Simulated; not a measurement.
# Br8S8, r2SCAN: a self-consistent calculation at fixed positions

Program: an electronic-structure code (development build), plane waves with its own PAW datasets. The cell is a slab in vacuum. It was generated, and needn't be a real material.

## Input

Lengths are in Å, energies in eV and positions fractional. Keys for the starting density, mixing and convergence are left out.

```yaml
crystal:
  lattice:
    - [13.463729, 0.0, 0.0]
    - [-0.029035, 4.305995, 0.0]
    - [0.0, 0.0, 24.28796911]
  atoms:
    - { symbol: Br, position: [0.828656, 0.880615, 0.37615578] }
    - { symbol: Br, position: [0.844211, 0.644335, 0.54943949] }
    - { symbol: Br, position: [0.161666, 0.010278, 0.34996751] }
    - { symbol: Br, position: [0.166754, 0.799957, 0.52524737] }
    - { symbol: Br, position: [0.669328, 0.270721, 0.45874644] }
    - { symbol: Br, position: [0.673977, 0.029437, 0.63266495] }
    - { symbol: Br, position: [0.337268, 0.408674, 0.44382975] }
    - { symbol: Br, position: [0.338201, 0.119282, 0.60465173] }
    - { symbol: S, position: [0.954978, 0.065082, 0.43733044] }
    - { symbol: S, position: [0.956087, 0.815845, 0.60845571] }
    - { symbol: S, position: [0.054201, 0.310142, 0.39872427] }
    - { symbol: S, position: [0.05305, 0.043298, 0.56943524] }
    - { symbol: S, position: [0.540156, 0.672849, 0.35332707] }
    - { symbol: S, position: [0.562836, 0.411096, 0.52471119] }
    - { symbol: S, position: [0.459927, 0.70293, 0.48603653] }
    - { symbol: S, position: [0.465292, 0.420178, 0.65003249] }
kpoints:
  mp_grid: { grid: [2, 4, 1], shift: [0.5, 0.0, 0.0] }
magnetization:
  spin_polarized: false
scf:
  occupations: { method: gaussian, width: 0.088 }
  lower_state_search: "off"
hamiltonian:
  pseudopotentials: { kind: paw }
  xc: r2scan
efield:
  axis: 3
  dipole_correction: true
  amplitude: -0.179
basis:
  ecutwfc: 500
```

## Result

- Free energy: -29582.8689 eV per cell, -1848.9293 eV per atom (its zero depends on the PAW datasets)
- Energy extrapolated to zero smearing: -29582.8148 eV per cell
- Valence electrons: 104
- k-points at the start of the run: 4
- Spin: not polarised

Electrons near each atom are the smooth valence density's integral over a sphere (radii in Å: Br 1.40, S 1.32). The spheres may overlap, only waves up to 11 Å⁻¹ are summed, and the values aren't ionic charges.

| Atom | Electrons |
|---|---|
| Br 1 | 5.96 |
| Br 2 | 6.08 |
| Br 3 | 6.03 |
| Br 4 | 6.15 |
| Br 5 | 6.03 |
| Br 6 | 5.83 |
| Br 7 | 5.99 |
| Br 8 | 5.89 |
| S 9 | 5.38 |
| S 10 | 5.61 |
| S 11 | 5.43 |
| S 12 | 5.70 |
| S 13 | 4.70 |
| S 14 | 5.25 |
| S 15 | 5.19 |
| S 16 | 4.82 |

Long-wave Fourier components of the smooth valence density, as its integral over the cell times exp(-iG·r), in electrons:

| h k l | d, Å | Re | Im |
|---|---|---|---|
| 0 0 1 | 24.288 | -84.5 | -1.06 |
| 1 0 0 | 13.463 | 0.15 | 0.82 |
| 0 0 2 | 12.144 | 39.6 | 0.39 |
| 1 0 1 | 11.775 | -2.74 | -6.38 |
| 1 0 -1 | 11.775 | 0.65 | 5.15 |
| 1 0 2 | 9.018 | 3.15 | 5.64 |
| 1 0 -2 | 9.018 | 0.57 | -5.81 |
| 0 0 3 | 8.096 | 2.00 | 1.68 |
| 1 0 3 | 6.938 | 1.64 | 1.83 |
| 1 0 -3 | 6.938 | -0.29 | 0.49 |
| 2 0 0 | 6.732 | 10.4 | -1.75 |
| 2 0 1 | 6.487 | -13.0 | 2.04 |
| 2 0 -1 | 6.487 | -3.62 | -0.81 |
| 0 0 4 | 6.072 | -19.4 | -3.04 |

This state isn't known to be the ground state.
